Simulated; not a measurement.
# ThCl6Cs2, PBE: a self-consistent calculation at fixed positions

Program: an electronic-structure code (development build), plane waves with its own PAW datasets. The cell matches entry 2310668 of the Crystallography Open Database, at 1.037 times its volume per atom.

## Input

Lengths are in Å, energies in eV and positions fractional. Keys for the starting density, mixing and convergence are left out.

```yaml
crystal:
  lattice:
    - [7.705814, 0.0, 0.0]
    - [-3.852907, 6.673433, 0.0]
    - [0.0, 0.0, 6.11081]
  atoms:
    - { symbol: Th, position: [0.0, 0.0, 0.0] }
    - { symbol: Cl, position: [0.178, 0.822, 0.256] }
    - { symbol: Cl, position: [0.178, 0.356, 0.256] }
    - { symbol: Cl, position: [0.644, 0.822, 0.256] }
    - { symbol: Cl, position: [0.822, 0.178, 0.744] }
    - { symbol: Cl, position: [0.356, 0.178, 0.744] }
    - { symbol: Cl, position: [0.822, 0.644, 0.744] }
    - { symbol: Cs, position: [0.3333, 0.6667, 0.75] }
    - { symbol: Cs, position: [0.6667, 0.3333, 0.25] }
kpoints:
  mp_grid: { grid: [3, 3, 3], shift: [0.0, 0.0, 0.5] }
magnetization:
  spin_polarized: false
scf:
  occupations: { method: fermi_dirac, width: 0.0777 }
  lower_state_search: "off"
hamiltonian:
  pseudopotentials: { kind: paw }
  xc: pbe
basis:
  ecutwfc: 420
```

## Result

- Free energy: -31071.1621 eV per cell, -3452.3513 eV per atom (its zero depends on the PAW datasets)
- Energy extrapolated to zero smearing: -31071.1621 eV per cell
- Valence electrons: 72
- k-points at the start of the run: 10
- Spin: not polarised

Electrons near each atom are the smooth valence density's integral over a sphere (radii in Å: Th 1.40, Cl 1.28, Cs 1.40). The spheres may overlap, only waves up to 11 Å⁻¹ are summed, and the values aren't ionic charges.

| Atom | Electrons |
|---|---|
| Th 1 | 8.34 |
| Cl 2 | 6.19 |
| Cl 3 | 6.19 |
| Cl 4 | 6.19 |
| Cl 5 | 6.19 |
| Cl 6 | 6.19 |
| Cl 7 | 6.19 |
| Cs 8 | 6.68 |
| Cs 9 | 6.68 |

Long-wave Fourier components of the smooth valence density, as its integral over the cell times exp(-iG·r), in electrons:

| h k l | d, Å | Re | Im |
|---|---|---|---|
| 0 1 0 | 6.673 | 5.26 | 0.00 |
| 1 0 0 | 6.673 | 5.26 | 0.00 |
| 1 -1 0 | 6.673 | 5.25 | 0.00 |
| 0 0 1 | 6.111 | 7.20 | 0.00 |
| 0 1 1 | 4.507 | 8.02 | 0.00 |
| 0 1 -1 | 4.507 | 5.09 | 0.00 |
| 1 0 1 | 4.507 | 5.09 | 0.00 |
| 1 0 -1 | 4.507 | 8.02 | 0.00 |
| 1 -1 1 | 4.507 | 8.02 | 0.00 |
| 1 -1 -1 | 4.507 | 5.08 | 0.00 |
| 1 1 0 | 3.853 | 5.52 | 0.00 |
| 1 -2 0 | 3.853 | 5.52 | 0.00 |
| 2 -1 0 | 3.853 | 5.52 | 0.00 |
| 0 2 0 | 3.337 | -11.0 | 0.00 |

This state isn't known to be the ground state.
